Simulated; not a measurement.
# Ga2Os4Au7, r2SCAN: a self-consistent calculation at fixed positions

Program: an electronic-structure code (development build), plane waves with its own PAW datasets. The cell is a known structure type with other elements put in, at an estimated volume. It was generated, and needn't be a real material.

## Input

Lengths are in Å, energies in eV and positions fractional. Keys for the starting density, mixing and convergence are left out.

```yaml
crystal:
  lattice:
    - [5.843694, 0.0, 0.0]
    - [-2.921847, 5.060788, 0.0]
    - [-2.921847, 1.686929, 8.33177]
  atoms:
    - { symbol: Ga, position: [0.4507, 0.5493, 0.3521] }
    - { symbol: Ga, position: [0.5493, 0.4507, 0.6479] }
    - { symbol: Os, position: [0.8122, 0.1878, 0.4366] }
    - { symbol: Os, position: [0.1878, 0.8122, 0.5634] }
    - { symbol: Au, position: [0.0, 0.0, 0.0] }
    - { symbol: Au, position: [0.7867, 0.2133, 0.7688] }
    - { symbol: Au, position: [0.7867, 0.8046, 0.7688] }
    - { symbol: Au, position: [0.1954, 0.2133, 0.7688] }
    - { symbol: Au, position: [0.2133, 0.7867, 0.2312] }
    - { symbol: Au, position: [0.8046, 0.7867, 0.2312] }
    - { symbol: Au, position: [0.2133, 0.1954, 0.2312] }
    - { symbol: Os, position: [0.6848, 0.3152, 0.0544] }
    - { symbol: Os, position: [0.3152, 0.6848, 0.9456] }
kpoints:
  mp_grid: { grid: [4, 4, 2], shift: [0.5, 0.5, 0.5] }
magnetization:
  spin_polarized: false
scf:
  occupations: { method: gaussian, width: 0.016 }
  lower_state_search: "off"
hamiltonian:
  pseudopotentials: { kind: paw }
  xc: r2scan
basis:
  ecutwfc: 500
```

## Result

- Free energy: -145284.8811 eV per cell, -11175.7601 eV per atom (its zero depends on the PAW datasets)
- Energy extrapolated to zero smearing: -145284.8783 eV per cell
- Valence electrons: 223
- k-points at the start of the run: 10
- Spin: not polarised

Electrons near each atom are the smooth valence density's integral over a sphere (radii in Å: Ga 1.40, Os 1.40, Au 1.40). The spheres may overlap, only waves up to 11 Å⁻¹ are summed, and the values aren't ionic charges.

| Atom | Electrons |
|---|---|
| Ga 1 | 12.90 |
| Ga 2 | 12.90 |
| Os 3 | 14.17 |
| Os 4 | 14.17 |
| Au 5 | 18.95 |
| Au 6 | 18.46 |
| Au 7 | 18.46 |
| Au 8 | 18.46 |
| Au 9 | 18.46 |
| Au 10 | 18.46 |
| Au 11 | 18.46 |
| Os 12 | 14.20 |
| Os 13 | 14.20 |

Long-wave Fourier components of the smooth valence density, as its integral over the cell times exp(-iG·r), in electrons:

| h k l | d, Å | Re | Im |
|---|---|---|---|
| 0 0 1 | 8.332 | 16.2 | 0.00 |
| 1 0 0 | 4.960 | 19.0 | 0.00 |
| 1 -1 -1 | 4.960 | 19.0 | 0.00 |
| 0 1 0 | 4.960 | 19.0 | 0.00 |
| 0 1 1 | 4.691 | 32.0 | 0.00 |
| 1 0 -1 | 4.691 | 32.0 | 0.00 |
| 1 -1 0 | 4.691 | 32.0 | 0.00 |
| 0 0 2 | 4.166 | -41.9 | 0.00 |
| 1 0 1 | 3.933 | -6.16 | 0.00 |
| 0 1 -1 | 3.933 | -6.16 | 0.00 |
| 1 -1 -2 | 3.933 | -6.17 | 0.00 |
| 0 1 2 | 3.557 | -0.52 | 0.00 |
| 1 0 -2 | 3.557 | -0.52 | 0.00 |
| 1 -1 1 | 3.557 | -0.53 | 0.00 |

This state isn't known to be the ground state.
